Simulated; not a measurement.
# Sr6As6Na6, a composed functional: a self-consistent calculation at fixed positions

Program: an electronic-structure code (development build), plane waves with its own PAW datasets. The cell is a slab in vacuum. It was generated, and needn't be a real material.

## Input

Lengths are in Å, energies in eV and positions fractional. Keys for the starting density, mixing and convergence are left out.

```yaml
crystal:
  lattice:
    - [7.881146, 0.0, 0.0]
    - [3.907143, -8.256638, 0.0]
    - [0.0, 0.0, 15.737179]
  atoms:
    - { symbol: Sr, position: [0.372626, 0.645789, 0.049988] }
    - { symbol: Sr, position: [0.211914, 0.949481, 0.294465] }
    - { symbol: Sr, position: [0.936992, 0.530403, 0.094153] }
    - { symbol: Sr, position: [0.760789, 0.84272, 0.336388] }
    - { symbol: Sr, position: [0.456789, 0.240223, 0.193681] }
    - { symbol: Sr, position: [0.279143, 0.545746, 0.435162] }
    - { symbol: As, position: [0.862937, 0.250726, 0.195794] }
    - { symbol: As, position: [0.701652, 0.55354, 0.442167] }
    - { symbol: As, position: [0.163671, 0.627439, 0.233953] }
    - { symbol: As, position: [0.997668, 0.936029, 0.483159] }
    - { symbol: As, position: [0.561957, 0.858173, 0.151588] }
    - { symbol: As, position: [0.382567, 0.170728, 0.394365] }
    - { symbol: Na, position: [0.750311, 0.256131, 0.008588] }
    - { symbol: Na, position: [0.576687, 0.56231, 0.25682] }
    - { symbol: Na, position: [0.909895, 0.925726, 0.133969] }
    - { symbol: Na, position: [0.726334, 0.236557, 0.375088] }
    - { symbol: Na, position: [0.194383, 0.091478, 0.069656] }
    - { symbol: Na, position: [0.024866, 0.385227, 0.317343] }
kpoints:
  mp_grid: { grid: [3, 2, 1], shift: [0.0, 0.0, 0.0] }
magnetization:
  spin_polarized: false
scf:
  occupations: { method: fermi_dirac }
  lower_state_search: "off"
hamiltonian:
  pseudopotentials: { kind: paw }
  xc: { exchange: slater, correlation: vwn5 }
basis:
  ecutwfc: 420
```

## Result

- Free energy: -58118.1053 eV per cell, -3228.7836 eV per atom (its zero depends on the PAW datasets)
- Energy extrapolated to zero smearing: -58117.8504 eV per cell
- Valence electrons: 204
- k-points at the start of the run: 4
- Spin: not polarised

Electrons near each atom are the smooth valence density's integral over a sphere (radii in Å: Sr 1.40, As 1.40, Na 1.40). The spheres may overlap, only waves up to 11 Å⁻¹ are summed, and the values aren't ionic charges.

| Atom | Electrons |
|---|---|
| Sr 1 | 7.97 |
| Sr 2 | 8.00 |
| Sr 3 | 8.00 |
| Sr 4 | 8.01 |
| Sr 5 | 8.01 |
| Sr 6 | 7.97 |
| As 7 | 13.98 |
| As 8 | 13.76 |
| As 9 | 14.00 |
| As 10 | 13.69 |
| As 11 | 13.96 |
| As 12 | 13.87 |
| Na 13 | 8.25 |
| Na 14 | 8.36 |
| Na 15 | 8.33 |
| Na 16 | 8.33 |
| Na 17 | 8.28 |
| Na 18 | 8.36 |

Long-wave Fourier components of the smooth valence density, as its integral over the cell times exp(-iG·r), in electrons:

| h k l | d, Å | Re | Im |
|---|---|---|---|
| 0 0 1 | 15.737 | -9.06 | -129 |
| 0 1 0 | 8.257 | -2.09 | -2.95 |
| 0 0 2 | 7.869 | -4.84 | 0.23 |
| 0 1 1 | 7.311 | 0.56 | 2.46 |
| 0 1 -1 | 7.311 | 5.33 | -4.67 |
| 1 0 0 | 7.124 | 7.08 | 11.0 |
| 1 1 0 | 7.101 | 16.8 | -5.83 |
| 1 0 1 | 6.490 | 2.45 | -0.82 |
| 1 0 -1 | 6.490 | -6.11 | 1.69 |
| 1 1 1 | 6.473 | -2.68 | -10.2 |
| 1 1 -1 | 6.473 | 3.05 | -10.8 |
| 0 1 2 | 5.696 | 18.7 | -10.9 |
| 0 1 -2 | 5.696 | -8.10 | 10.9 |
| 1 0 2 | 5.281 | 4.14 | -2.46 |

This state isn't known to be the ground state.
